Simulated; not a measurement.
# Tb2Pt2, PBE +U: a self-consistent calculation at fixed positions

Program: an electronic-structure code (development build), plane waves with its own PAW datasets. The cell is a known structure type with other elements put in, at an estimated volume. It was generated, and needn't be a real material.

## Input

Lengths are in Å, energies in eV and positions fractional. Keys for the starting density, mixing and convergence are left out.

```yaml
crystal:
  lattice:
    - [0.0, 2.63284956, 2.63284956]
    - [2.63284956, 0.0, 2.63284956]
    - [5.26569912, 5.26569912, 0.0]
  atoms:
    - { symbol: Tb, position: [0.0, 0.0, 0.0], spin: 6.0 }
    - { symbol: Tb, position: [0.0, 0.0, 0.5], spin: 6.0 }
    - { symbol: Pt, position: [0.5, 0.5, 0.25] }
    - { symbol: Pt, position: [0.5, 0.5, 0.75] }
kpoints:
  mp_grid: { grid: [6, 6, 3], shift: [0.0, 0.0, 0.0] }
magnetization:
  spin_polarized: true
scf:
  occupations: { method: fermi_dirac }
hamiltonian:
  pseudopotentials: { kind: paw }
  xc: pbe
  hubbard:
    projectors: all-electron-ortho-atomic
    sites: [{ species: Tb, l: f, u_eff: 6.52 }]
basis:
  ecutwfc: 420
```

## Result

- Free energy: -44934.1602 eV per cell, -11233.5400 eV per atom (its zero depends on the PAW datasets)
- Energy extrapolated to zero smearing: -44934.1315 eV per cell
- Valence electrons: 74
- k-points at the start of the run: 16
- Spin: collinear
- Total spin moment of the cell: about 12.2 μB

Electrons near each atom are the smooth valence density's integral over a sphere (radii in Å: Tb 1.40, Pt 1.40). The spheres may overlap, only waves up to 11 Å⁻¹ are summed, and the values aren't ionic charges. The spin moments are the program's own, from other spheres that don't overlap.

| Atom | Electrons | Spin moment, μB |
|---|---|---|
| Tb 1 | 17.31 | 5.98 |
| Tb 2 | 17.31 | 5.98 |
| Pt 3 | 17.45 | -0.02 |
| Pt 4 | 17.45 | -0.02 |

Long-wave Fourier components of the smooth valence density, as the integral over the cell of the density times exp(-iG·r), in electrons:

| h k l | d, Å | Re | Im |
|---|---|---|---|
| 0 0 2 | 3.040 | 1.23 | 0.00 |
| 0 1 0 | 3.040 | 1.23 | 0.00 |
| 1 0 0 | 3.040 | 1.23 | 0.00 |
| 1 1 2 | 3.040 | 1.23 | 0.00 |
| 0 1 2 | 2.633 | 39.6 | 0.00 |
| 1 0 2 | 2.633 | 39.6 | 0.00 |
| 1 1 0 | 2.633 | 39.6 | 0.00 |
| 0 1 -2 | 1.862 | 24.8 | 0.00 |
| 1 0 -2 | 1.862 | 24.8 | 0.00 |
| 1 1 4 | 1.862 | 24.8 | 0.00 |
| 1 2 2 | 1.862 | 24.8 | 0.00 |
| 1 -1 0 | 1.862 | 24.8 | 0.00 |
| 2 1 2 | 1.862 | 24.8 | 0.00 |
| 0 1 4 | 1.588 | 2.59 | 0.00 |

This state isn't known to be the ground state. An open f shell has many self-consistent states, and a run often ends in a higher one.
